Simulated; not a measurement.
# Sc4F4Sb4, PBE: a self-consistent calculation at fixed positions

Program: an electronic-structure code (development build), plane waves with its own PAW datasets. The cell is a known structure type with other elements put in, then strained and with its atoms displaced. It was generated, and needn't be a real material.

## Input

Lengths are in Å, energies in eV and positions fractional. Keys for the starting density, mixing and convergence are left out.

```yaml
crystal:
  lattice:
    - [5.915517, 0.004777, -0.005551]
    - [0.004758, 5.944872, 0.004165]
    - [-1.017882, 0.003369, 5.915747]
  atoms:
    - { symbol: Sc, position: [0.307008, 0.021407, 0.213784] }
    - { symbol: Sc, position: [0.695926, 0.523549, 0.283611] }
    - { symbol: Sc, position: [0.677448, 0.967393, 0.791683] }
    - { symbol: Sc, position: [0.313348, 0.469517, 0.712816] }
    - { symbol: F, position: [0.451816, 0.753664, 0.483951] }
    - { symbol: F, position: [0.546642, 0.245244, 0.013412] }
    - { symbol: F, position: [0.55182, 0.250589, 0.514] }
    - { symbol: F, position: [0.459557, 0.753089, 0.995917] }
    - { symbol: Sb, position: [0.059839, 0.324439, 0.342571] }
    - { symbol: Sb, position: [0.939174, 0.831013, 0.150987] }
    - { symbol: Sb, position: [0.942749, 0.674077, 0.663477] }
    - { symbol: Sb, position: [0.054827, 0.168253, 0.842749] }
kpoints:
  mp_grid: { grid: [3, 3, 3], shift: [0.0, 0.5, 0.5] }
magnetization:
  spin_polarized: false
scf:
  occupations: { method: gaussian, width: 0.0108 }
  lower_state_search: "off"
hamiltonian:
  pseudopotentials: { kind: paw }
  xc: pbe
basis:
  ecutwfc: 420
```

## Result

- Free energy: -37718.1892 eV per cell, -3143.1824 eV per atom (its zero depends on the PAW datasets)
- Energy extrapolated to zero smearing: -37718.1888 eV per cell
- Valence electrons: 132
- k-points at the start of the run: 14
- Spin: not polarised

Electrons near each atom are the smooth valence density's integral over a sphere (radii in Å: Sc 1.40, F 0.96, Sb 1.40). The spheres may overlap, only waves up to 11 Å⁻¹ are summed, and the values aren't ionic charges.

| Atom | Electrons |
|---|---|
| Sc 1 | 9.96 |
| Sc 2 | 9.91 |
| Sc 3 | 9.92 |
| Sc 4 | 9.87 |
| F 5 | 6.70 |
| F 6 | 6.70 |
| F 7 | 6.69 |
| F 8 | 6.71 |
| Sb 9 | 13.59 |
| Sb 10 | 13.62 |
| Sb 11 | 13.54 |
| Sb 12 | 13.55 |

Long-wave Fourier components of the smooth valence density, as its integral over the cell times exp(-iG·r), in electrons:

| h k l | d, Å | Re | Im |
|---|---|---|---|
| 0 1 0 | 5.945 | 1.34 | 0.21 |
| 0 0 1 | 5.915 | 1.27 | -0.06 |
| 1 0 0 | 5.829 | 9.22 | 0.49 |
| 1 0 -1 | 4.558 | 0.44 | 1.05 |
| 0 1 1 | 4.196 | 19.0 | 0.90 |
| 0 1 -1 | 4.190 | 19.5 | 1.12 |
| 1 1 0 | 4.166 | -12.2 | -0.73 |
| 1 -1 0 | 4.158 | 11.7 | -0.07 |
| 1 0 1 | 3.837 | 0.14 | 0.89 |
| 1 1 -1 | 3.618 | 27.9 | 1.16 |
| 1 -1 -1 | 3.617 | 27.2 | -0.44 |
| 1 1 1 | 3.227 | -13.5 | -0.20 |
| 1 -1 1 | 3.221 | -10.5 | 0.19 |
| 0 2 0 | 2.972 | -17.7 | 1.40 |

This state isn't known to be the ground state.
